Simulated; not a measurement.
# Pd8Te8, PBE: a self-consistent calculation at fixed positions

Program: an electronic-structure code (development build), plane waves with its own PAW datasets. The cell is a known structure type with other elements put in, at an estimated volume. It was generated, and needn't be a real material.

## Input

Lengths are in Å, energies in eV and positions fractional. Keys for the starting density, mixing and convergence are left out.

```yaml
crystal:
  lattice:
    - [0.0, 0.0, 5.654834]
    - [5.932858, -5.932858, 2.827417]
    - [5.932858, 5.932858, -2.827417]
  atoms:
    - { symbol: Pd, position: [0.22922, 0.85038, 0.30882] }
    - { symbol: Pd, position: [0.0796, 0.69118, 0.85038] }
    - { symbol: Pd, position: [0.77078, 0.14962, 0.69118] }
    - { symbol: Pd, position: [0.9204, 0.30882, 0.14962] }
    - { symbol: Pd, position: [0.27078, 0.30882, 0.85038] }
    - { symbol: Pd, position: [0.4204, 0.85038, 0.69118] }
    - { symbol: Pd, position: [0.72922, 0.69118, 0.14962] }
    - { symbol: Pd, position: [0.5796, 0.14962, 0.30882] }
    - { symbol: Te, position: [0.25, 0.0, 0.0] }
    - { symbol: Te, position: [0.75, 0.0, 0.0] }
    - { symbol: Te, position: [0.5, 0.5, 0.5] }
    - { symbol: Te, position: [0.0, 0.5, 0.5] }
    - { symbol: Te, position: [0.66458, 0.5, 0.82916] }
    - { symbol: Te, position: [0.16458, 0.17084, 0.5] }
    - { symbol: Te, position: [0.33542, 0.5, 0.17084] }
    - { symbol: Te, position: [0.83542, 0.82916, 0.5] }
kpoints:
  mp_grid: { grid: [4, 2, 2], shift: [0.5, 0.0, 0.0] }
magnetization:
  spin_polarized: false
scf:
  occupations: { method: fermi_dirac, width: 0.0686 }
  lower_state_search: "off"
hamiltonian:
  pseudopotentials: { kind: paw }
  xc: pbe
basis:
  ecutwfc: 420
```

## Result

- Free energy: -111617.4085 eV per cell, -6976.0880 eV per atom (its zero depends on the PAW datasets)
- Energy extrapolated to zero smearing: -111617.2975 eV per cell
- Valence electrons: 272
- k-points at the start of the run: 6
- Spin: not polarised

Electrons near each atom are the smooth valence density's integral over a sphere (radii in Å: Pd 1.40, Te 1.40). The spheres may overlap, only waves up to 11 Å⁻¹ are summed, and the values aren't ionic charges.

| Atom | Electrons |
|---|---|
| Pd 1 | 16.93 |
| Pd 2 | 16.94 |
| Pd 3 | 16.93 |
| Pd 4 | 16.94 |
| Pd 5 | 16.93 |
| Pd 6 | 16.94 |
| Pd 7 | 16.93 |
| Pd 8 | 16.94 |
| Te 9 | 13.95 |
| Te 10 | 13.95 |
| Te 11 | 14.13 |
| Te 12 | 14.13 |
| Te 13 | 13.93 |
| Te 14 | 13.93 |
| Te 15 | 13.93 |
| Te 16 | 13.93 |

Long-wave Fourier components of the smooth valence density, as its integral over the cell times exp(-iG·r), in electrons:

| h k l | d, Å | Re | Im |
|---|---|---|---|
| 0 1 0 | 8.390 | 0.12 | 0.00 |
| 0 0 1 | 8.390 | 0.12 | 0.00 |
| 0 1 1 | 5.933 | 1.01 | 0.00 |
| 0 1 -1 | 5.933 | 1.02 | 0.00 |
| 0 2 0 | 4.195 | -1.88 | 0.00 |
| 0 0 2 | 4.195 | -1.88 | 0.00 |
| 1 2 0 | 3.870 | 5.07 | 0.00 |
| 1 2 -1 | 3.870 | -5.07 | 0.00 |
| 1 0 1 | 3.870 | 5.08 | 0.00 |
| 1 0 -2 | 3.870 | -5.07 | 0.00 |
| 1 1 1 | 3.870 | -5.08 | 0.00 |
| 1 1 -2 | 3.870 | 5.07 | 0.00 |
| 1 -1 0 | 3.870 | -5.08 | 0.00 |
| 1 -1 -1 | 3.870 | 5.08 | 0.00 |

This state isn't known to be the ground state.
